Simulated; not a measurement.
# SnK2Cl6, PBEsol: a self-consistent calculation at fixed positions

Program: an electronic-structure code (development build), plane waves with its own PAW datasets. The cell is strained, with displaced atoms. It was generated, and needn't be a real material.

## Input

Lengths are in Å, energies in eV and positions fractional. Keys for the starting density, mixing and convergence are left out.

```yaml
crystal:
  lattice:
    - [0.021746, 5.221031, 5.186401]
    - [5.136925, 0.116919, 5.091228]
    - [5.036348, 5.025281, 0.217496]
  atoms:
    - { symbol: Sn, position: [0.998224, 0.995704, 0.017277] }
    - { symbol: K, position: [0.233385, 0.245098, 0.271233] }
    - { symbol: K, position: [0.760991, 0.741053, 0.762192] }
    - { symbol: Cl, position: [0.743379, 0.251067, 0.235262] }
    - { symbol: Cl, position: [0.241336, 0.762096, 0.24663] }
    - { symbol: Cl, position: [0.239628, 0.743731, 0.751592] }
    - { symbol: Cl, position: [0.767564, 0.245461, 0.740447] }
    - { symbol: Cl, position: [0.239794, 0.24865, 0.751812] }
    - { symbol: Cl, position: [0.758481, 0.747656, 0.246009] }
kpoints:
  mp_grid: { grid: [3, 3, 3], shift: [0.5, 0.5, 0.5] }
magnetization:
  spin_polarized: false
scf:
  occupations: { method: fermi_dirac }
  lower_state_search: "off"
hamiltonian:
  pseudopotentials: { kind: paw }
  xc: pbesol
basis:
  ecutwfc: 420
```

## Result

- Free energy: -15359.5664 eV per cell, -1706.6185 eV per atom (its zero depends on the PAW datasets)
- Energy extrapolated to zero smearing: -15359.5664 eV per cell
- Valence electrons: 74
- k-points at the start of the run: 14
- Spin: not polarised

Electrons near each atom are the smooth valence density's integral over a sphere (radii in Å: Sn 1.40, K 1.40, Cl 1.28). The spheres may overlap, only waves up to 11 Å⁻¹ are summed, and the values aren't ionic charges.

| Atom | Electrons |
|---|---|
| Sn 1 | 12.22 |
| K 2 | 7.78 |
| K 3 | 7.78 |
| Cl 4 | 6.20 |
| Cl 5 | 6.20 |
| Cl 6 | 6.15 |
| Cl 7 | 6.17 |
| Cl 8 | 6.18 |
| Cl 9 | 6.18 |

Long-wave Fourier components of the smooth valence density, as its integral over the cell times exp(-iG·r), in electrons:

| h k l | d, Å | Re | Im |
|---|---|---|---|
| 1 1 1 | 5.975 | 11.8 | -0.64 |
| 1 0 0 | 5.940 | 14.8 | 0.13 |
| 0 1 0 | 5.792 | 11.7 | 0.26 |
| 0 0 1 | 5.640 | 11.6 | -1.04 |
| 0 1 1 | 5.074 | 8.12 | -0.29 |
| 1 0 1 | 5.057 | 8.12 | 1.19 |
| 1 1 0 | 5.022 | 8.14 | -0.42 |
| 2 1 1 | 3.679 | 11.9 | 0.67 |
| 1 2 1 | 3.615 | 12.0 | -2.15 |
| 1 -1 0 | 3.612 | 12.0 | -0.79 |
| 1 1 2 | 3.552 | 11.7 | -4.66 |
| 1 0 -1 | 3.526 | 11.6 | 1.82 |
| 0 1 -1 | 3.457 | 11.5 | 3.20 |
| 2 0 1 | 3.109 | 6.16 | -0.58 |

This state isn't known to be the ground state.
